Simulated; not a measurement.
# Si2LaIr2, PBE: a self-consistent calculation at fixed positions

Program: an electronic-structure code (development build), plane waves with its own PAW datasets. The cell is a known structure type with other elements put in, then strained and with its atoms displaced. It was generated, and needn't be a real material.

## Input

Lengths are in Å, energies in eV and positions fractional. Keys for the starting density, mixing and convergence are left out.

```yaml
crystal:
  lattice:
    - [-0.05737, 4.085991, 0.010906]
    - [4.115809, -0.05737, 0.013778]
    - [2.012347, 2.000955, -5.182216]
  atoms:
    - { symbol: Si, position: [0.381139, 0.394951, 0.253342] }
    - { symbol: Si, position: [0.609304, 0.593719, 0.779604] }
    - { symbol: La, position: [0.004159, 0.98671, 0.990767] }
    - { symbol: Ir, position: [0.747853, 0.257674, 0.491906] }
    - { symbol: Ir, position: [0.238881, 0.757133, 0.508238] }
kpoints:
  mp_grid: { grid: [5, 5, 4], shift: [0.5, 0.5, 0.5] }
magnetization:
  spin_polarized: false
scf:
  occupations: { method: fermi_dirac }
  lower_state_search: "off"
hamiltonian:
  pseudopotentials: { kind: paw }
  xc: pbe
basis:
  ecutwfc: 420
```

## Result

- Free energy: -31397.1766 eV per cell, -6279.4353 eV per atom (its zero depends on the PAW datasets)
- Energy extrapolated to zero smearing: -31397.1408 eV per cell
- Valence electrons: 53
- k-points at the start of the run: 50
- Spin: not polarised

Electrons near each atom are the smooth valence density's integral over a sphere (radii in Å: Si 1.40, La 1.40, Ir 1.40). The spheres may overlap, only waves up to 11 Å⁻¹ are summed, and the values aren't ionic charges.

| Atom | Electrons |
|---|---|
| Si 1 | 4.00 |
| Si 2 | 3.78 |
| La 3 | 8.31 |
| Ir 4 | 16.16 |
| Ir 5 | 16.15 |

Long-wave Fourier components of the smooth valence density, as its integral over the cell times exp(-iG·r), in electrons:

| h k l | d, Å | Re | Im |
|---|---|---|---|
| 0 0 1 | 5.194 | -20.2 | 0.40 |
| 0 1 0 | 3.834 | 2.67 | 0.39 |
| 0 1 1 | 3.817 | 2.08 | 1.03 |
| 1 0 0 | 3.808 | 3.62 | -0.20 |
| 1 0 1 | 3.795 | 3.64 | 0.39 |
| 1 -1 0 | 2.940 | -13.6 | -2.18 |
| 1 1 1 | 2.859 | -13.5 | 0.44 |
| 0 1 -1 | 2.658 | 4.84 | 0.14 |
| 1 0 -1 | 2.648 | 2.55 | -0.21 |
| 0 1 2 | 2.641 | 5.78 | 0.37 |
| 1 0 2 | 2.635 | 2.64 | 0.07 |
| 0 0 2 | 2.597 | 18.4 | 0.63 |
| 1 -1 1 | 2.560 | 19.6 | 1.30 |
| 1 -1 -1 | 2.558 | 19.3 | 1.00 |

This state isn't known to be the ground state.
